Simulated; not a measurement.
# P2Sr2Nb2, PBE: a self-consistent calculation at fixed positions

Program: an electronic-structure code (development build), plane waves with its own PAW datasets. The cell is a known structure type with other elements put in, then strained and with its atoms displaced. It was generated, and needn't be a real material.

## Input

Lengths are in Å, energies in eV and positions fractional. Keys for the starting density, mixing and convergence are left out.

```yaml
crystal:
  lattice:
    - [4.300276, -0.032612, -0.002844]
    - [-2.178381, 3.709882, 0.071442]
    - [-0.005309, 0.150921, 8.026104]
  atoms:
    - { symbol: P, position: [0.324891, 0.637929, 0.267021] }
    - { symbol: P, position: [0.643663, 0.316652, 0.762327] }
    - { symbol: Sr, position: [0.009847, 0.955607, 0.001905] }
    - { symbol: Sr, position: [0.963784, 0.006114, 0.49055] }
    - { symbol: Nb, position: [0.336674, 0.663611, 0.753345] }
    - { symbol: Nb, position: [0.700974, 0.32527, 0.24773] }
kpoints:
  mp_grid: { grid: [5, 5, 3], shift: [0.5, 0.0, 0.0] }
magnetization:
  spin_polarized: false
scf:
  occupations: { method: fermi_dirac }
  lower_state_search: "off"
hamiltonian:
  pseudopotentials: { kind: paw }
  xc: pbe
basis:
  ecutwfc: 420
```

## Result

- Free energy: -17703.8892 eV per cell, -2950.6482 eV per atom (its zero depends on the PAW datasets)
- Energy extrapolated to zero smearing: -17703.7579 eV per cell
- Valence electrons: 56
- k-points at the start of the run: 38
- Spin: not polarised

Electrons near each atom are the smooth valence density's integral over a sphere (radii in Å: P 1.39, Sr 1.40, Nb 1.40). The spheres may overlap, only waves up to 11 Å⁻¹ are summed, and the values aren't ionic charges.

| Atom | Electrons |
|---|---|
| P 1 | 4.89 |
| P 2 | 4.83 |
| Sr 3 | 8.26 |
| Sr 4 | 8.27 |
| Nb 5 | 11.53 |
| Nb 6 | 11.60 |

Long-wave Fourier components of the smooth valence density, as its integral over the cell times exp(-iG·r), in electrons:

| h k l | d, Å | Re | Im |
|---|---|---|---|
| 0 0 1 | 8.022 | 0.30 | -0.62 |
| 0 0 2 | 4.011 | -10.9 | 1.83 |
| 1 -1 0 | 3.740 | -1.02 | 1.21 |
| 1 0 0 | 3.691 | 1.77 | 1.50 |
| 0 1 0 | 3.691 | 0.46 | 0.68 |
| 1 -1 -1 | 3.416 | 7.80 | -4.90 |
| 0 1 1 | 3.402 | -9.91 | 1.14 |
| 1 0 1 | 3.377 | 10.2 | -3.69 |
| 1 -1 1 | 3.365 | -8.23 | -2.08 |
| 1 0 -1 | 3.330 | -10.1 | 1.21 |
| 0 1 -1 | 3.306 | 9.24 | 1.62 |
| 0 1 2 | 2.769 | 15.4 | 1.50 |
| 1 -1 -2 | 2.763 | 17.1 | -1.60 |
| 1 0 2 | 2.741 | 15.0 | 0.23 |

This state isn't known to be the ground state.
